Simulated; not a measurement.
# S3Nb3FeO3Ba, PBE +U: a self-consistent calculation at fixed positions

Program: an electronic-structure code (development build), plane waves with its own PAW datasets. The cell is a stack of two films. It was generated, and needn't be a real material.

## Input

Lengths are in Å, energies in eV and positions fractional. Keys for the starting density, mixing and convergence are left out.

```yaml
crystal:
  lattice:
    - [3.645325, -0.012524, -0.011405]
    - [0.012269, -3.585829, -0.022025]
    - [-0.039929, 0.078712, 12.929774]
  atoms:
    - { symbol: S, position: [0.953099, 0.587536, 0.059115] }
    - { symbol: S, position: [0.443098, 0.670913, 0.234859] }
    - { symbol: S, position: [0.962855, 0.613229, 0.418905] }
    - { symbol: Nb, position: [0.488998, 0.132581, 0.112888] }
    - { symbol: Nb, position: [0.023708, 0.180979, 0.299203] }
    - { symbol: Nb, position: [0.47787, 0.12071, 0.490251] }
    - { symbol: Fe, position: [0.553832, 0.922023, 0.863356] }
    - { symbol: O, position: [0.547919, 0.42582, 0.860034] }
    - { symbol: O, position: [0.061533, 0.949223, 0.875308] }
    - { symbol: O, position: [0.584755, 0.928662, 0.682757] }
    - { symbol: Ba, position: [0.003049, 0.403518, 0.680678] }
kpoints:
  mp_grid: { grid: [5, 5, 2], shift: [0.0, 0.5, 0.5] }
magnetization:
  spin_polarized: true
scf:
  occupations: { method: fermi_dirac }
hamiltonian:
  pseudopotentials: { kind: paw }
  xc: pbe
  hubbard:
    projectors: all-electron-ortho-atomic
    sites: [{ species: Nb, l: d, u_eff: 2.33 }]
basis:
  ecutwfc: 420
```

## Result

- Free energy: -28488.3427 eV per cell, -2589.8493 eV per atom (its zero depends on the PAW datasets)
- Energy extrapolated to zero smearing: -28488.2598 eV per cell
- Valence electrons: 101
- k-points at the start of the run: 25
- Spin: collinear
- Total spin moment of the cell: about 1.1 μB

Electrons near each atom are the smooth valence density's integral over a sphere (radii in Å: S 1.32, Nb 1.40, Fe 1.40, O 0.95, Ba 1.40). The spheres may overlap, only waves up to 11 Å⁻¹ are summed, and the values aren't ionic charges. The spin moments are the program's own, from other spheres that don't overlap.

| Atom | Electrons | Spin moment, μB |
|---|---|---|
| S 1 | 5.40 | 0.08 |
| S 2 | 5.76 | -0.02 |
| S 3 | 5.76 | 0.03 |
| Nb 4 | 11.45 | -0.54 |
| Nb 5 | 11.64 | 0.46 |
| Nb 6 | 11.21 | -1.59 |
| Fe 7 | 16.91 | 2.50 |
| O 8 | 5.70 | 0.27 |
| O 9 | 5.65 | 0.29 |
| O 10 | 5.66 | 0.09 |
| Ba 11 | 7.60 | -0.03 |

Long-wave Fourier components of the smooth valence density, as its integral over the cell times exp(-iG·r), in electrons:

| h k l | d, Å | Re | Im |
|---|---|---|---|
| 0 0 1 | 12.929 | 5.95 | 3.15 |
| 0 0 2 | 6.464 | -6.98 | 12.4 |
| 0 0 3 | 4.310 | -14.8 | 2.53 |
| 1 0 0 | 3.645 | -16.1 | 3.81 |
| 0 1 0 | 3.586 | 19.3 | -7.36 |
| 1 0 -1 | 3.514 | -0.92 | 12.8 |
| 1 0 1 | 3.503 | -15.0 | -7.87 |
| 0 1 -1 | 3.466 | 13.6 | 1.30 |
| 0 1 1 | 3.444 | -5.99 | 12.2 |
| 0 0 4 | 3.232 | -17.5 | -2.61 |
| 1 0 -2 | 3.184 | -3.57 | -1.14 |
| 1 0 2 | 3.167 | -6.60 | 0.02 |
| 0 1 -2 | 3.152 | 6.00 | -8.44 |
| 0 1 2 | 3.119 | -5.48 | 6.15 |

This state isn't known to be the ground state.
